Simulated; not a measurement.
# Cs2N2O6, LDA: a self-consistent calculation at fixed positions

Program: an electronic-structure code (development build), plane waves with its own PAW datasets. The cell is strained, with displaced atoms. It was generated, and needn't be a real material.

## Input

Lengths are in Å, energies in eV and positions fractional. Keys for the starting density, mixing and convergence are left out.

```yaml
crystal:
  lattice:
    - [5.91244, -0.042343, 0.01501]
    - [-0.037309, 5.177274, -0.036101]
    - [0.012801, -0.034943, 4.992472]
  atoms:
    - { symbol: Cs, position: [0.999808, 0.509665, 0.585764] }
    - { symbol: Cs, position: [0.498347, 0.017931, 0.397594] }
    - { symbol: "N", position: [0.001289, 0.993145, 0.995504] }
    - { symbol: "N", position: [0.505524, 0.505599, 0.990551] }
    - { symbol: O, position: [0.161633, 0.974562, 0.880906] }
    - { symbol: O, position: [0.817678, 0.004704, 0.882617] }
    - { symbol: O, position: [0.67904, 0.50551, 0.111283] }
    - { symbol: O, position: [0.318224, 0.507195, 0.12878] }
    - { symbol: O, position: [0.989259, 0.007153, 0.2434] }
    - { symbol: O, position: [0.506489, 0.496821, 0.775399] }
kpoints:
  mp_grid: { grid: [3, 4, 4], shift: [0.5, 0.0, 0.0] }
magnetization:
  spin_polarized: false
scf:
  occupations: { method: methfessel_paxton, width: 0.0486 }
  lower_state_search: "off"
hamiltonian:
  pseudopotentials: { kind: paw }
  xc: lda
basis:
  ecutwfc: 420
```

## Result

- Free energy: -15082.4355 eV per cell, -1508.2436 eV per atom (its zero depends on the PAW datasets)
- Energy extrapolated to zero smearing: -15082.4355 eV per cell
- Valence electrons: 64
- k-points at the start of the run: 26
- Spin: not polarised

Electrons near each atom are the smooth valence density's integral over a sphere (radii in Å: Cs 1.40, N 1.02, O 0.95). The spheres may overlap, only waves up to 11 Å⁻¹ are summed, and the values aren't ionic charges.

| Atom | Electrons |
|---|---|
| Cs 1 | 6.70 |
| Cs 2 | 6.69 |
| N 3 | 7.53 |
| N 4 | 7.66 |
| O 5 | 6.34 |
| O 6 | 6.05 |
| O 7 | 6.13 |
| O 8 | 5.89 |
| O 9 | 6.02 |
| O 10 | 6.45 |

Long-wave Fourier components of the smooth valence density, as the integral over the cell of the density times exp(-iG·r), in electrons:

| h k l | d, Å | Re | Im |
|---|---|---|---|
| 1 0 0 | 5.912 | 0.56 | 0.98 |
| 0 1 0 | 5.176 | -0.10 | 0.80 |
| 0 0 1 | 4.992 | 15.1 | -0.44 |
| 1 -1 0 | 3.922 | 16.1 | -0.49 |
| 1 1 0 | 3.867 | 17.9 | 1.26 |
| 1 0 1 | 3.824 | -0.98 | 1.80 |
| 1 0 -1 | 3.805 | 0.05 | -0.25 |
| 0 1 -1 | 3.619 | 0.39 | 2.25 |
| 0 1 1 | 3.569 | -1.02 | 0.08 |
| 1 -1 1 | 3.105 | 18.5 | 0.43 |
| 1 1 -1 | 3.068 | 18.1 | -1.52 |
| 1 -1 -1 | 3.064 | 15.9 | -0.04 |
| 1 1 1 | 3.047 | 18.2 | 0.72 |
| 2 0 0 | 2.956 | 9.40 | -0.63 |

This state isn't known to be the ground state.
